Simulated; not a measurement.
# GeLiAl, r2SCAN: a self-consistent calculation at fixed positions

Program: an electronic-structure code (development build), plane waves with its own PAW datasets. The cell is strained, with displaced atoms. It was generated, and needn't be a real material.

## Input

Lengths are in Å, energies in eV and positions fractional. Keys for the starting density, mixing and convergence are left out.

```yaml
crystal:
  lattice:
    - [-0.044834, 2.965954, 2.958035]
    - [3.023623, -0.07275, 2.985951]
    - [2.975665, 2.945912, -0.024792]
  atoms:
    - { symbol: Ge, position: [0.516548, 0.515457, 0.510214] }
    - { symbol: Li, position: [0.858187, 0.745309, 0.693682] }
    - { symbol: Al, position: [0.289103, 0.151587, 0.269005] }
kpoints:
  mp_grid: { grid: [5, 5, 5], shift: [0.0, 0.5, 0.5] }
magnetization:
  spin_polarized: false
scf:
  occupations: { method: fermi_dirac, width: 0.015 }
  lower_state_search: "off"
hamiltonian:
  pseudopotentials: { kind: paw }
  xc: r2scan
basis:
  ecutwfc: 500
```

## Result

- Free energy: -5048.6190 eV per cell, -1682.8730 eV per atom (its zero depends on the PAW datasets)
- Energy extrapolated to zero smearing: -5048.6189 eV per cell
- Valence electrons: 20
- k-points at the start of the run: 63
- Spin: not polarised

Electrons near each atom are the smooth valence density's integral over a sphere (radii in Å: Ge 1.40, Li 1.40, Al 1.40). The spheres may overlap, only waves up to 11 Å⁻¹ are summed, and the values aren't ionic charges.

| Atom | Electrons |
|---|---|
| Ge 1 | 13.28 |
| Li 2 | 2.98 |
| Al 3 | 2.10 |

Long-wave Fourier components of the smooth valence density, as the integral over the cell of the density times exp(-iG·r), in electrons:

| h k l | d, Å | Re | Im |
|---|---|---|---|
| 0 1 0 | 3.520 | -10.2 | 2.38 |
| 1 0 0 | 3.477 | -9.44 | 1.84 |
| 0 0 1 | 3.447 | -11.3 | 1.77 |
| 1 1 1 | 3.409 | -10.8 | 1.57 |
| 0 1 1 | 3.021 | 7.51 | -2.53 |
| 1 0 1 | 2.991 | 7.42 | -0.86 |
| 1 1 0 | 2.984 | 7.66 | -0.98 |
| 1 -1 0 | 2.159 | 8.72 | -0.96 |
| 0 1 -1 | 2.131 | 8.90 | -0.83 |
| 1 2 1 | 2.124 | 8.48 | -3.16 |
| 1 0 -1 | 2.122 | 8.29 | -1.60 |
| 2 1 1 | 2.094 | 7.77 | -3.94 |
| 1 1 2 | 2.093 | 8.61 | -2.35 |
| 0 2 1 | 1.837 | -5.76 | 0.36 |

This state isn't known to be the ground state.
